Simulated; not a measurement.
# NdNiGa3, r2SCAN: a self-consistent calculation at fixed positions

Program: an electronic-structure code (development build), plane waves with its own PAW datasets. The cell is a known structure type with other elements put in, at an estimated volume. It was generated, and needn't be a real material.

## Input

Lengths are in Å, energies in eV and positions fractional. Keys for the starting density, mixing and convergence are left out.

```yaml
crystal:
  lattice:
    - [0.0, 4.14147706, 0.0]
    - [4.14147706, 0.0, 0.0]
    - [2.07073853, 2.07073853, -5.16012006]
  atoms:
    - { symbol: Nd, position: [0.1486, 0.1486, 0.7028] }
    - { symbol: Ni, position: [0.51808, 0.51808, 0.96384] }
    - { symbol: Ga, position: [0.89842, 0.39842, 0.20316] }
    - { symbol: Ga, position: [0.39842, 0.89842, 0.20316] }
    - { symbol: Ga, position: [0.7444, 0.7444, 0.5112] }
kpoints:
  mp_grid: { grid: [5, 5, 4], shift: [0.0, 0.0, 0.0] }
magnetization:
  spin_polarized: false
scf:
  occupations: { method: fermi_dirac }
  lower_state_search: standard
hamiltonian:
  pseudopotentials: { kind: paw }
  xc: r2scan
basis:
  ecutwfc: 500
```

## Result

- Free energy: -24561.6808 eV per cell, -4912.3362 eV per atom (its zero depends on the PAW datasets)
- Energy extrapolated to zero smearing: -24561.4918 eV per cell
- Valence electrons: 71
- k-points at the start of the run: 33
- Spin: not polarised

Electrons near each atom are the smooth valence density's integral over a sphere (radii in Å: Nd 1.40, Ni 1.38, Ga 1.40). The spheres may overlap, only waves up to 11 Å⁻¹ are summed, and the values aren't ionic charges.

| Atom | Electrons |
|---|---|
| Nd 1 | 11.58 |
| Ni 2 | 17.88 |
| Ga 3 | 12.24 |
| Ga 4 | 12.24 |
| Ga 5 | 12.39 |

Long-wave Fourier components of the smooth valence density, as its integral over the cell times exp(-iG·r), in electrons:

| h k l | d, Å | Re | Im |
|---|---|---|---|
| 0 0 1 | 5.160 | 8.10 | -7.10 |
| 0 1 0 | 3.844 | -10.4 | 5.17 |
| 0 1 1 | 3.844 | -10.4 | -5.17 |
| 1 0 0 | 3.844 | -10.4 | 5.17 |
| 1 0 1 | 3.844 | -10.4 | -5.17 |
| 1 1 1 | 2.929 | 10.7 | -0.01 |
| 1 -1 0 | 2.929 | 10.7 | 0.00 |
| 0 1 2 | 2.646 | -16.3 | 5.99 |
| 0 1 -1 | 2.646 | -16.3 | -5.98 |
| 1 0 2 | 2.646 | -16.3 | 5.99 |
| 1 0 -1 | 2.646 | -16.3 | -5.98 |
| 0 0 2 | 2.580 | 1.41 | -7.79 |
| 1 1 0 | 2.547 | -2.40 | -24.1 |
| 1 1 2 | 2.547 | -2.38 | 24.1 |

This state isn't known to be the ground state.
